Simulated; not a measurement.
# SrSe, r2SCAN: a self-consistent calculation at fixed positions

Program: an electronic-structure code (development build), plane waves with its own PAW datasets. The cell matches entry 9008729 of the Crystallography Open Database, at 0.985 times its volume per atom.

## Input

Lengths are in Å, energies in eV and positions fractional. Keys for the starting density, mixing and convergence are left out.

```yaml
crystal:
  lattice:
    - [0.0, 3.09944383, 3.09944383]
    - [3.09944383, 0.0, 3.09944383]
    - [3.09944383, 3.09944383, 0.0]
  atoms:
    - { symbol: Sr, position: [0.0, 0.0, 0.0] }
    - { symbol: Se, position: [0.5, 0.5, 0.5] }
kpoints:
  mp_grid: { grid: [5, 5, 5], shift: [0.0, 0.0, 0.0] }
magnetization:
  spin_polarized: false
scf:
  occupations: { method: fermi_dirac }
  lower_state_search: "off"
hamiltonian:
  pseudopotentials: { kind: paw }
  xc: r2scan
basis:
  ecutwfc: 500
```

## Result

- Free energy: -9037.9871 eV per cell, -4518.9935 eV per atom (its zero depends on the PAW datasets)
- Energy extrapolated to zero smearing: -9037.9871 eV per cell
- Valence electrons: 26
- k-points at the start of the run: 10
- Spin: not polarised

Electrons near each atom are the smooth valence density's integral over a sphere (radii in Å: Sr 1.40, Se 1.40). The spheres may overlap, only waves up to 11 Å⁻¹ are summed, and the values aren't ionic charges.

| Atom | Electrons |
|---|---|
| Sr 1 | 8.03 |
| Se 2 | 15.18 |

Long-wave Fourier components of the smooth valence density, as its integral over the cell times exp(-iG·r), in electrons:

| h k l | d, Å | Re | Im |
|---|---|---|---|
| 0 0 1 | 3.579 | -6.64 | 0.00 |
| 0 1 0 | 3.579 | -6.64 | 0.00 |
| 1 0 0 | 3.579 | -6.64 | 0.00 |
| 1 1 1 | 3.579 | -6.64 | 0.00 |
| 0 1 1 | 3.099 | 16.0 | 0.00 |
| 1 0 1 | 3.099 | 16.0 | 0.00 |
| 1 1 0 | 3.099 | 16.0 | 0.00 |
| 1 2 1 | 2.192 | 11.3 | 0.00 |
| 2 1 1 | 2.192 | 11.3 | 0.00 |
| 0 1 -1 | 2.192 | 11.3 | 0.00 |
| 1 0 -1 | 2.192 | 11.3 | 0.00 |
| 1 1 2 | 2.192 | 11.3 | 0.00 |
| 1 -1 0 | 2.192 | 11.3 | 0.00 |
| 0 1 2 | 1.869 | -5.22 | 0.00 |

This state isn't known to be the ground state.
